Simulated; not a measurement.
# VF3K, r2SCANh: a self-consistent calculation at fixed positions

Program: an electronic-structure code (development build), plane waves with its own PAW datasets. The cell is strained, with displaced atoms. It was generated, and needn't be a real material.

## Input

Lengths are in Å, energies in eV and positions fractional. Keys for the starting density, mixing and convergence are left out.

```yaml
crystal:
  lattice:
    - [4.161031, 0.0061, -0.003005]
    - [0.0061, 4.158999, 0.016884]
    - [-0.003005, 0.016884, 4.144297]
  atoms:
    - { symbol: V, position: [0.497251, 0.484766, 0.507564], spin: 2.0 }
    - { symbol: F, position: [0.5086, 0.4917, 0.009877] }
    - { symbol: F, position: [0.004287, 0.493274, 0.510232] }
    - { symbol: F, position: [0.506986, 0.982711, 0.4831] }
    - { symbol: K, position: [0.000453, 0.997309, 0.003587] }
kpoints:
  mp_grid: { grid: [3, 3, 3], shift: [0, 0, 0] }
magnetization:
  spin_polarized: true
scf:
  occupations: { method: fermi_dirac }
hamiltonian:
  pseudopotentials: { kind: paw }
  xc: r2scanh
basis:
  ecutwfc: 500
```

## Result

The hybrid ran on the mesh above. Its free energy and density were then corrected to a 4×4×4 mesh, by adding the change that an r2SCAN run showed between the two meshes.

- Free energy: -6894.7132 eV per cell, -1378.9426 eV per atom (its zero depends on the PAW datasets)
- Valence electrons: 43
- k-points at the start of the run: 14
- Spin: collinear
- Total spin moment of the cell: about 3.0 μB

Electrons near each atom are the smooth valence density's integral over a sphere (radii in Å: V 1.40, F 0.96, K 1.40). The spheres may overlap, only waves up to 11 Å⁻¹ are summed, and the values aren't ionic charges. The spin moments are the program's own, from other spheres that don't overlap.

| Atom | Electrons | Spin moment, μB |
|---|---|---|
| V 1 | 12.27 | 2.26 |
| F 2 | 6.78 | 0.03 |
| F 3 | 6.77 | 0.03 |
| F 4 | 6.77 | 0.03 |
| K 5 | 7.82 | 0.00 |

Long-wave Fourier components of the smooth valence density, as its integral over the cell times exp(-iG·r), in electrons:

| h k l | d, Å | Re | Im |
|---|---|---|---|
| 1 0 0 | 4.161 | -9.87 | 0.26 |
| 0 1 0 | 4.159 | -9.86 | -0.76 |
| 0 0 1 | 4.144 | -9.83 | -0.33 |
| 0 1 1 | 2.948 | 7.87 | -0.87 |
| 1 1 0 | 2.946 | 7.71 | 0.56 |
| 1 0 -1 | 2.938 | 7.65 | -0.43 |
| 1 -1 0 | 2.937 | 7.75 | -0.11 |
| 1 0 1 | 2.934 | 7.76 | 1.11 |
| 0 1 -1 | 2.924 | 7.61 | 1.32 |
| 1 1 1 | 2.406 | 11.2 | -0.23 |
| 1 -1 -1 | 2.404 | 11.1 | -1.24 |
| 1 1 -1 | 2.396 | 11.2 | -0.53 |
| 1 -1 1 | 2.389 | 11.1 | -0.93 |
| 2 0 0 | 2.080 | 21.8 | -0.85 |

This state isn't known to be the ground state. A hybrid can settle in a wrong state on a partly filled d or f shell, so these values are doubtful.
